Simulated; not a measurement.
# K2TiF6, PBE: a self-consistent calculation at fixed positions

Program: an electronic-structure code (development build), plane waves with its own PAW datasets. The cell matches entry 2010891 of the Crystallography Open Database, at 0.988 times its volume per atom.

## Input

Lengths are in Å, energies in eV and positions fractional. Keys for the starting density, mixing and convergence are left out.

```yaml
crystal:
  lattice:
    - [2.855957, 4.94666, 0.0]
    - [-2.855957, 4.94666, 0.0]
    - [0.0, 0.0, 4.644403]
  atoms:
    - { symbol: K, position: [0.33333, 0.33334, 0.69254] }
    - { symbol: K, position: [0.66667, 0.66666, 0.30746] }
    - { symbol: Ti, position: [0.0, 0.0, 0.0] }
    - { symbol: F, position: [0.15549, 0.1555, 0.22237] }
    - { symbol: F, position: [0.68901, 0.15549, 0.22237] }
    - { symbol: F, position: [0.1555, 0.68901, 0.22237] }
    - { symbol: F, position: [0.31099, 0.8445, 0.77763] }
    - { symbol: F, position: [0.8445, 0.84451, 0.77763] }
    - { symbol: F, position: [0.84451, 0.31099, 0.77763] }
kpoints:
  mp_grid: { grid: [4, 4, 4], shift: [0.0, 0.0, 0.5] }
magnetization:
  spin_polarized: false
scf:
  occupations: { method: fermi_dirac }
  lower_state_search: "off"
hamiltonian:
  pseudopotentials: { kind: paw }
  xc: pbe
basis:
  ecutwfc: 420
```

## Result

- Free energy: -10438.0063 eV per cell, -1159.7785 eV per atom (its zero depends on the PAW datasets)
- Energy extrapolated to zero smearing: -10438.0063 eV per cell
- Valence electrons: 72
- k-points at the start of the run: 10
- Spin: not polarised

Electrons near each atom are the smooth valence density's integral over a sphere (radii in Å: K 1.40, Ti 1.40, F 0.96). The spheres may overlap, only waves up to 11 Å⁻¹ are summed, and the values aren't ionic charges.

| Atom | Electrons |
|---|---|
| K 1 | 7.82 |
| K 2 | 7.82 |
| Ti 3 | 12.73 |
| F 4 | 6.73 |
| F 5 | 6.73 |
| F 6 | 6.73 |
| F 7 | 6.73 |
| F 8 | 6.73 |
| F 9 | 6.73 |

Long-wave Fourier components of the smooth valence density, as its integral over the cell times exp(-iG·r), in electrons:

| h k l | d, Å | Re | Im |
|---|---|---|---|
| 0 1 0 | 4.947 | 12.1 | 0.00 |
| 1 0 0 | 4.947 | 12.1 | 0.00 |
| 1 1 0 | 4.947 | 12.1 | 0.00 |
| 0 0 1 | 4.644 | 11.0 | 0.00 |
| 0 1 1 | 3.386 | 11.8 | 0.00 |
| 0 1 -1 | 3.386 | 10.5 | 0.00 |
| 1 0 1 | 3.386 | 11.8 | 0.00 |
| 1 0 -1 | 3.386 | 10.5 | 0.00 |
| 1 1 1 | 3.386 | 10.5 | 0.00 |
| 1 1 -1 | 3.386 | 11.8 | 0.00 |
| 1 2 0 | 2.856 | 6.25 | 0.00 |
| 1 -1 0 | 2.856 | 6.25 | 0.00 |
| 2 1 0 | 2.856 | 6.25 | 0.00 |
| 0 2 0 | 2.473 | -12.4 | 0.00 |

This state isn't known to be the ground state.
